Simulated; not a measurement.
# Ba4Ni4F16, a composed functional: a self-consistent calculation at fixed positions

Program: an electronic-structure code (development build), plane waves with its own PAW datasets. The cell is strained, with displaced atoms. It was generated, and needn't be a real material.

## Input

Lengths are in Å, energies in eV and positions fractional. Keys for the starting density, mixing and convergence are left out.

```yaml
crystal:
  lattice:
    - [4.113454, -0.13539, 5.585955]
    - [2.226177, -7.523671, 0.04757]
    - [4.189208, -0.037392, -5.640204]
  atoms:
    - { symbol: Ba, position: [0.454392, 0.706823, 0.696577] }
    - { symbol: Ba, position: [0.95382, 0.699459, 0.193757] }
    - { symbol: Ba, position: [0.061604, 0.298259, 0.800755] }
    - { symbol: Ba, position: [0.554204, 0.288502, 0.299141] }
    - { symbol: Ni, position: [0.06895, 0.172563, 0.342771], spin: 2.0 }
    - { symbol: Ni, position: [0.570411, 0.16515, 0.854745], spin: -2.0 }
    - { symbol: Ni, position: [0.394223, 0.833167, 0.178113], spin: 2.0 }
    - { symbol: Ni, position: [0.900577, 0.825203, 0.674747], spin: -2.0 }
    - { symbol: F, position: [0.418922, 0.3935, 0.887479] }
    - { symbol: F, position: [0.903605, 0.395167, 0.403063] }
    - { symbol: F, position: [0.361765, 0.610818, 0.337564] }
    - { symbol: F, position: [0.861146, 0.597425, 0.841992] }
    - { symbol: F, position: [0.165858, 0.327918, 0.168968] }
    - { symbol: F, position: [0.664533, 0.33087, 0.682001] }
    - { symbol: F, position: [0.086213, 0.666694, 0.595893] }
    - { symbol: F, position: [0.590309, 0.661191, 0.095059] }
    - { symbol: F, position: [0.221995, 0.948706, 0.305583] }
    - { symbol: F, position: [0.71412, 0.943865, 0.813931] }
    - { symbol: F, position: [0.450604, 0.037089, 0.033384] }
    - { symbol: F, position: [0.937967, 0.046051, 0.540814] }
    - { symbol: F, position: [0.322871, 0.160414, 0.607705] }
    - { symbol: F, position: [0.816772, 0.164673, 0.111646] }
    - { symbol: F, position: [0.141827, 0.839658, 0.932816] }
    - { symbol: F, position: [0.648181, 0.844462, 0.419497] }
kpoints:
  mp_grid: { grid: [3, 3, 3], shift: [0.0, 0.0, 0.5] }
magnetization:
  spin_polarized: true
scf:
  occupations: { method: gaussian, width: 0.0553 }
hamiltonian:
  pseudopotentials: { kind: paw }
  xc: { exchange: { pbe: 0.89, rpbe: 0.11 }, correlation: lda }
basis:
  ecutwfc: 420
```

## Result

- Free energy: -60653.3542 eV per cell, -2527.2231 eV per atom (its zero depends on the PAW datasets)
- Energy extrapolated to zero smearing: -60653.3542 eV per cell
- Valence electrons: 224
- k-points at the start of the run: 14
- Spin: collinear

Electrons near each atom are the smooth valence density's integral over a sphere (radii in Å: Ba 1.40, Ni 1.38, F 0.96). The spheres may overlap, only waves up to 11 Å⁻¹ are summed, and the values aren't ionic charges. The spin moments are the program's own, from other spheres that don't overlap.

| Atom | Electrons | Spin moment, μB |
|---|---|---|
| Ba 1 | 7.37 | 0.00 |
| Ba 2 | 7.37 | 0.00 |
| Ba 3 | 7.38 | 0.00 |
| Ba 4 | 7.36 | 0.00 |
| Ni 5 | 17.56 | 1.58 |
| Ni 6 | 17.78 | -1.57 |
| Ni 7 | 17.85 | 1.56 |
| Ni 8 | 17.72 | -1.57 |
| F 9 | 6.75 | -0.05 |
| F 10 | 6.74 | 0.04 |
| F 11 | 6.75 | 0.05 |
| F 12 | 6.75 | -0.04 |
| F 13 | 6.77 | 0.05 |
| F 14 | 6.75 | -0.05 |
| F 15 | 6.77 | -0.05 |
| F 16 | 6.75 | 0.04 |
| F 17 | 6.77 | 0.08 |
| F 18 | 6.76 | -0.07 |
| F 19 | 6.77 | 0.00 |
| F 20 | 6.75 | -0.01 |
| F 21 | 6.72 | 0.00 |
| F 22 | 6.73 | 0.01 |
| F 23 | 6.73 | 0.00 |
| F 24 | 6.72 | 0.00 |

Long-wave Fourier components of the smooth valence density, as its integral over the cell times exp(-iG·r), in electrons:

| h k l | d, Å | Re | Im |
|---|---|---|---|
| 0 1 0 | 7.475 | 29.0 | 0.50 |
| 0 0 1 | 6.521 | 1.71 | -0.58 |
| 1 0 0 | 6.413 | -0.55 | 0.76 |
| 1 1 0 | 5.632 | -1.42 | -0.24 |
| 0 1 1 | 5.630 | 0.44 | -2.21 |
| 1 0 -1 | 5.612 | -0.62 | -0.47 |
| 1 1 -1 | 4.526 | 50.3 | 15.2 |
| 1 -1 -1 | 4.451 | -50.7 | -15.6 |
| 0 1 -1 | 4.416 | 0.88 | 0.84 |
| 1 -1 0 | 4.348 | -2.54 | -1.16 |
| 1 1 1 | 4.040 | -62.3 | -1.37 |
| 1 0 1 | 3.956 | -61.8 | 0.22 |
| 0 2 0 | 3.737 | -44.2 | 0.68 |
| 1 2 0 | 3.663 | -1.35 | 1.05 |

This state isn't known to be the ground state.
